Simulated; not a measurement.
# Er4Ir8, PBE: a self-consistent calculation at fixed positions

Program: an electronic-structure code (development build), plane waves with its own PAW datasets. The cell is disordered. It was generated, and needn't be a real material.

## Input

Lengths are in Å, energies in eV and positions fractional. Keys for the starting density, mixing and convergence are left out.

```yaml
crystal:
  lattice:
    - [6.014157, 0.009486, -0.161403]
    - [-0.450949, 5.912516, 0.029807]
    - [0.707444, 0.874977, 6.214841]
  atoms:
    - { symbol: Er, position: [0.41087, 0.944404, 0.484786] }
    - { symbol: Er, position: [0.914459, 0.322646, 0.849342] }
    - { symbol: Er, position: [0.796883, 0.844286, 0.202708] }
    - { symbol: Er, position: [0.47069, 0.431547, 0.309991] }
    - { symbol: Ir, position: [0.218437, 0.768848, 0.190589] }
    - { symbol: Ir, position: [0.691212, 0.625962, 0.611994] }
    - { symbol: Ir, position: [0.028613, 0.308775, 0.260065] }
    - { symbol: Ir, position: [0.138408, 0.944314, 0.843984] }
    - { symbol: Ir, position: [0.45552, 0.268208, 0.73994] }
    - { symbol: Ir, position: [0.58479, 0.898023, 0.858203] }
    - { symbol: Ir, position: [0.885573, 0.014691, 0.564849] }
    - { symbol: Ir, position: [0.301542, 0.57399, 0.892252] }
kpoints:
  mp_grid: { grid: [3, 3, 3], shift: [0.0, 0.0, 0.0] }
magnetization:
  spin_polarized: false
scf:
  occupations: { method: fermi_dirac }
  lower_state_search: "off"
hamiltonian:
  pseudopotentials: { kind: paw }
  xc: pbe
basis:
  ecutwfc: 420
```

## Result

- Free energy: -143822.0694 eV per cell, -11985.1724 eV per atom (its zero depends on the PAW datasets)
- Energy extrapolated to zero smearing: -143821.0556 eV per cell
- Valence electrons: 224
- k-points at the start of the run: 14
- Spin: not polarised

Electrons near each atom are the smooth valence density's integral over a sphere (radii in Å: Er 1.40, Ir 1.40). The spheres may overlap, only waves up to 11 Å⁻¹ are summed, and the values aren't ionic charges.

| Atom | Electrons |
|---|---|
| Er 1 | 20.58 |
| Er 2 | 20.35 |
| Er 3 | 20.49 |
| Er 4 | 20.34 |
| Ir 5 | 16.41 |
| Ir 6 | 16.42 |
| Ir 7 | 15.92 |
| Ir 8 | 16.48 |
| Ir 9 | 16.47 |
| Ir 10 | 16.57 |
| Ir 11 | 16.42 |
| Ir 12 | 16.53 |

Long-wave Fourier components of the smooth valence density, as its integral over the cell times exp(-iG·r), in electrons:

| h k l | d, Å | Re | Im |
|---|---|---|---|
| 0 0 1 | 6.229 | -1.84 | 12.0 |
| 1 0 0 | 5.971 | -12.0 | -0.82 |
| 0 1 0 | 5.853 | 14.3 | 13.0 |
| 0 1 1 | 4.604 | 2.70 | 14.0 |
| 1 0 1 | 4.536 | 15.5 | -18.7 |
| 1 -1 0 | 4.375 | 10.7 | 20.6 |
| 1 0 -1 | 4.116 | 27.1 | -5.27 |
| 1 1 0 | 4.009 | 10.1 | -7.58 |
| 0 1 -1 | 3.992 | -25.5 | -5.48 |
| 1 1 1 | 3.651 | 24.2 | 6.12 |
| 1 -1 -1 | 3.641 | -20.4 | 28.8 |
| 1 -1 1 | 3.523 | -9.27 | 2.17 |
| 1 1 -1 | 3.147 | -9.44 | 9.05 |
| 0 0 2 | 3.115 | -36.3 | 23.7 |

This state isn't known to be the ground state.
